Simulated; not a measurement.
# FeN2Cu, HSE06: a self-consistent calculation at fixed positions

Program: an electronic-structure code (development build), plane waves with its own PAW datasets. The cell is a known structure type with other elements put in, then strained and with its atoms displaced. It was generated, and needn't be a real material.

## Input

Lengths are in Å, energies in eV and positions fractional. Keys for the starting density, mixing and convergence are left out.

```yaml
crystal:
  lattice:
    - [-0.004698, 2.580723, -0.00366]
    - [2.991795, -1.295792, 0.005397]
    - [-0.058867, 1.29744, -4.948462]
  atoms:
    - { symbol: Fe, position: [0.474911, 0.49337, 0.508858], spin: 4.0 }
    - { symbol: "N", position: [0.273671, 0.879168, 0.229178] }
    - { symbol: "N", position: [0.777445, 0.167415, 0.73266] }
    - { symbol: Cu, position: [0.976234, 0.983944, 0.983425], spin: 1.0 }
kpoints:
  mp_grid: { grid: [8, 6, 4], shift: [0, 0, 0] }
magnetization:
  spin_polarized: true
scf:
  occupations: { method: fermi_dirac, width: 0.1204 }
hamiltonian:
  pseudopotentials: { kind: paw }
  xc: hse06
basis:
  ecutwfc: 420
```

## Result

- Free energy: -11867.2361 eV per cell, -2966.8090 eV per atom (its zero depends on the PAW datasets)
- Energy extrapolated to zero smearing: -11867.2278 eV per cell
- Valence electrons: 45
- k-points at the start of the run: 100
- Spin: collinear
- Total spin moment of the cell: about 5.0 μB

Electrons near each atom are the smooth valence density's integral over a sphere (radii in Å: Fe 1.40, N 1.02, Cu 1.40). The spheres may overlap, only waves up to 11 Å⁻¹ are summed, and the values aren't ionic charges. The spin moments are the program's own, from other spheres that don't overlap.

| Atom | Electrons | Spin moment, μB |
|---|---|---|
| Fe 1 | 15.79 | 3.60 |
| N 2 | 4.98 | 0.33 |
| N 3 | 5.13 | 0.30 |
| Cu 4 | 20.19 | 0.10 |

Long-wave Fourier components of the smooth valence density, as its integral over the cell times exp(-iG·r), in electrons:

| h k l | d, Å | Re | Im |
|---|---|---|---|
| 0 0 1 | 4.947 | 3.23 | 2.52 |
| 0 1 0 | 2.989 | 7.31 | 0.30 |
| 0 1 -1 | 2.573 | 19.0 | 2.19 |
| 0 1 1 | 2.544 | 27.7 | 2.48 |
| 0 0 2 | 2.473 | 17.1 | 0.22 |
| 1 -1 1 | 2.311 | -0.31 | 0.99 |
| 1 -1 0 | 2.303 | 17.9 | 1.78 |
| 1 0 0 | 2.303 | 3.26 | 0.38 |
| 1 0 1 | 2.300 | 16.3 | 4.36 |
| 1 -1 2 | 1.933 | 21.8 | 3.49 |
| 1 0 -1 | 1.925 | 22.6 | 1.14 |
| 1 0 2 | 1.920 | 2.16 | 3.45 |
| 1 -1 -1 | 1.919 | 5.48 | -2.30 |
| 0 1 -2 | 1.917 | 0.84 | -1.45 |

This state isn't known to be the ground state. A hybrid can settle in a wrong state on a partly filled d or f shell, so these values are doubtful.
